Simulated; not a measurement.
# Fe2, PBE: a self-consistent calculation at fixed positions

Program: an electronic-structure code (development build), plane waves with its own PAW datasets. The cell is a known structure type with other elements put in, at an estimated volume. It was generated, and needn't be a real material.

## Input

Lengths are in Å, energies in eV and positions fractional. Keys for the starting density, mixing and convergence are left out.

```yaml
crystal:
  lattice:
    - [2.51706923, 0.0, 0.0]
    - [-1.25853461, 2.1798459, 0.0]
    - [0.0, 0.0, 4.07765215]
  atoms:
    - { symbol: Fe, position: [0.333333333, 0.666666667, 0.25], spin: 3.44, spin_axis: [-0.61056, -0.06369, 0.78941] }
    - { symbol: Fe, position: [0.666666667, 0.333333333, 0.75], spin: 3.44, spin_axis: [0.73624, -0.6664, -0.11772] }
kpoints:
  mp_grid: { grid: [8, 8, 5], shift: [0.0, 0.0, 0.0] }
magnetization:
  noncollinear: true
  spin_orbit: false
scf:
  occupations: { method: fermi_dirac }
hamiltonian:
  pseudopotentials: { kind: paw }
  xc: pbe
basis:
  ecutwfc: 420
```

## Result

The moments were held by a constraint that the input above leaves out: spin_locking {"lock_directions": true}.

- Free energy: -8960.7066 eV per cell, -4480.3533 eV per atom (its zero depends on the PAW datasets)
- Energy extrapolated to zero smearing: -8960.6485 eV per cell
- Valence electrons: 32
- k-points at the start of the run: 30
- Spin: spinor wavefunctions
- Total spin moment of the cell: about (0.1, -0.8, 0.8) μB

Electrons near each atom are the smooth valence density's integral over a sphere (radii in Å: Fe 1.40). The spheres may overlap, only waves up to 11 Å⁻¹ are summed, and the values aren't ionic charges. The spin moments are the program's own, under a smooth weight round each atom that overlaps its neighbours', so an atom can show some of a neighbour's spin and they needn't add up to the total.

| Atom | Electrons | Spin moment (x, y, z), μB |
|---|---|---|
| Fe 1 | 16.11 | -0.70, -0.08, 0.91 |
| Fe 2 | 16.11 | 0.85, -0.77, -0.13 |

Long-wave Fourier components of the smooth valence density, as its integral over the cell times exp(-iG·r), in electrons:

| h k l | d, Å | Re | Im |
|---|---|---|---|
| 0 1 0 | 2.180 | -9.03 | 0.00 |
| 1 0 0 | 2.180 | -9.03 | 0.00 |
| 1 -1 0 | 2.180 | -9.03 | 0.00 |
| 0 0 2 | 2.039 | -17.0 | 0.00 |
| 0 1 1 | 1.922 | 13.9 | 0.00 |
| 0 1 -1 | 1.922 | -13.9 | 0.00 |
| 1 0 1 | 1.922 | -13.9 | 0.00 |
| 1 0 -1 | 1.922 | 13.9 | 0.00 |
| 1 -1 1 | 1.922 | 13.9 | 0.00 |
| 1 -1 -1 | 1.922 | -13.9 | 0.00 |
| 0 1 2 | 1.489 | 5.85 | 0.00 |
| 0 1 -2 | 1.489 | 5.85 | 0.00 |
| 1 0 2 | 1.489 | 5.85 | 0.00 |
| 1 0 -2 | 1.489 | 5.85 | 0.00 |
